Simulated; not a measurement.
# NaScAs2, r2SCAN: a self-consistent calculation at fixed positions

Program: an electronic-structure code (development build), plane waves with its own PAW datasets. The cell is a known structure type with other elements put in, then strained and with its atoms displaced. It was generated, and needn't be a real material.

## Input

Lengths are in Å, energies in eV and positions fractional. Keys for the starting density, mixing and convergence are left out.

```yaml
crystal:
  lattice:
    - [3.823185, -0.010316, -0.013505]
    - [-1.920526, 3.336125, 0.009198]
    - [-1.9386, 1.120504, 6.898035]
  atoms:
    - { symbol: Na, position: [0.958346, 0.968478, 0.997913] }
    - { symbol: Sc, position: [0.533302, 0.559567, 0.509522] }
    - { symbol: As, position: [0.252751, 0.73739, 0.714338] }
    - { symbol: As, position: [0.752479, 0.26827, 0.259013] }
kpoints:
  mp_grid: { grid: [6, 6, 3], shift: [0.5, 0.0, 0.5] }
magnetization:
  spin_polarized: false
scf:
  occupations: { method: fermi_dirac, width: 0.0301 }
  lower_state_search: "off"
hamiltonian:
  pseudopotentials: { kind: paw }
  xc: r2scan
basis:
  ecutwfc: 500
```

## Result

- Free energy: -13360.5963 eV per cell, -3340.1491 eV per atom (its zero depends on the PAW datasets)
- Energy extrapolated to zero smearing: -13360.5905 eV per cell
- Valence electrons: 50
- k-points at the start of the run: 54
- Spin: not polarised

Electrons near each atom are the smooth valence density's integral over a sphere (radii in Å: Na 1.40, Sc 1.40, As 1.40). The spheres may overlap, only waves up to 11 Å⁻¹ are summed, and the values aren't ionic charges.

| Atom | Electrons |
|---|---|
| Na 1 | 8.36 |
| Sc 2 | 9.64 |
| As 3 | 14.19 |
| As 4 | 14.00 |

Long-wave Fourier components of the smooth valence density, as its integral over the cell times exp(-iG·r), in electrons:

| h k l | d, Å | Re | Im |
|---|---|---|---|
| 0 0 1 | 6.890 | -5.16 | 0.39 |
| 0 0 2 | 3.445 | -6.82 | -4.21 |
| 0 1 0 | 3.288 | -1.63 | 3.97 |
| 1 -1 -1 | 3.285 | 5.36 | -1.58 |
| 1 0 0 | 3.264 | 0.05 | 3.18 |
| 0 1 1 | 3.172 | -7.67 | -2.73 |
| 1 -1 0 | 3.158 | -7.53 | 1.49 |
| 1 0 -1 | 3.156 | -7.48 | 2.77 |
| 1 -1 -2 | 2.804 | 29.7 | -1.07 |
| 0 1 -1 | 2.798 | 31.0 | -2.60 |
| 1 0 1 | 2.779 | 30.7 | 1.47 |
| 0 1 2 | 2.596 | 7.88 | 5.03 |
| 1 0 -2 | 2.590 | 5.57 | 1.06 |
| 1 -1 1 | 2.582 | 1.55 | -0.06 |

This state isn't known to be the ground state.
